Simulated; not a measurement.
# C3O2H4, a composed functional: a self-consistent calculation at fixed positions

Program: an electronic-structure code (development build), plane waves with its own PAW datasets. The system is an isolated atom, molecule or cluster in a periodic box.

## Input

Lengths are in Å, energies in eV and positions fractional. Keys for the starting density, mixing and convergence are left out.

```yaml
crystal:
  lattice:
    - [12.608658, 0.0, 0.0]
    - [0.0, 11.867997, 0.0]
    - [0.0, 0.0, 12.11806]
  atoms:
    - { symbol: C, position: [0.583525362, 0.553766721, 0.418097566], spin: 0.0 }
    - { symbol: O, position: [0.64350435, 0.477784383, 0.385259097], spin: 0.0 }
    - { symbol: O, position: [0.540115737, 0.541926384, 0.525827874], spin: 0.0 }
    - { symbol: C, position: [0.452440607, 0.4673702, 0.519180827], spin: 0.0 }
    - { symbol: C, position: [0.400325656, 0.453748938, 0.628566262], spin: 2.0 }
    - { symbol: H, position: [0.564472953, 0.622247169, 0.367407876], spin: 0.0 }
    - { symbol: H, position: [0.479494166, 0.386777259, 0.491039408], spin: 0.0 }
    - { symbol: H, position: [0.393670381, 0.499016967, 0.463115682], spin: 0.0 }
    - { symbol: H, position: [0.35649565, 0.377752831, 0.632592124], spin: 0.0 }
kpoints:
  mp_grid: { grid: [1, 1, 1], shift: [0, 0, 0] }
magnetization:
  spin_polarized: true
scf:
  occupations: { method: gaussian, width: 0.0592 }
hamiltonian:
  pseudopotentials: { kind: paw }
  xc:
    exchange: pbe
    correlation: pbe
    exx: [{ coeff: 0.202, omega: 0.588 }, { coeff: 0.096 }]
basis:
  ecutwfc: 420
```

## Result

- Free energy: -1944.6358 eV per cell, -216.0706 eV per atom (its zero depends on the PAW datasets)
- Valence electrons: 28
- k-points at the start of the run: 1
- Spin: collinear
- Total spin moment of the cell: about 0.0 μB

Electrons near each atom are the smooth valence density's integral over a sphere (radii in Å: C 1.06, O 0.95, H 0.66). The spheres may overlap, only waves up to 11 Å⁻¹ are summed, and the values aren't ionic charges. The spin moments are the program's own, from other spheres that don't overlap.

| Atom | Electrons | Spin moment, μB |
|---|---|---|
| C 1 | 5.13 | 0.00 |
| O 2 | 5.88 | 0.00 |
| O 3 | 5.97 | -0.01 |
| C 4 | 4.89 | 0.00 |
| C 5 | 3.90 | 0.00 |
| H 6 | 0.93 | 0.00 |
| H 7 | 0.90 | 0.02 |
| H 8 | 0.89 | -0.01 |
| H 9 | 0.92 | 0.01 |

Long-wave Fourier components of the smooth valence density, as its integral over the cell times exp(-iG·r), in electrons:

| h k l | d, Å | Re | Im |
|---|---|---|---|
| 1 0 0 | 12.609 | -22.7 | 3.69 |
| 0 0 1 | 12.118 | -23.2 | -1.72 |
| 0 1 0 | 11.868 | -25.7 | -0.57 |
| 1 0 1 | 8.737 | 25.3 | -2.36 |
| 1 0 -1 | 8.737 | 13.0 | -3.74 |
| 1 1 0 | 8.642 | 18.9 | -3.68 |
| 1 -1 0 | 8.642 | 22.7 | -3.67 |
| 0 1 1 | 8.479 | 22.8 | 1.89 |
| 0 1 -1 | 8.479 | 19.9 | -1.55 |
| 1 1 1 | 7.036 | -22.9 | 1.71 |
| 1 1 -1 | 7.036 | -9.28 | 4.71 |
| 1 -1 1 | 7.036 | -23.6 | 2.98 |
| 1 -1 -1 | 7.036 | -14.7 | 2.61 |
| 2 0 0 | 6.304 | 10.7 | -4.59 |

This state isn't known to be the ground state.
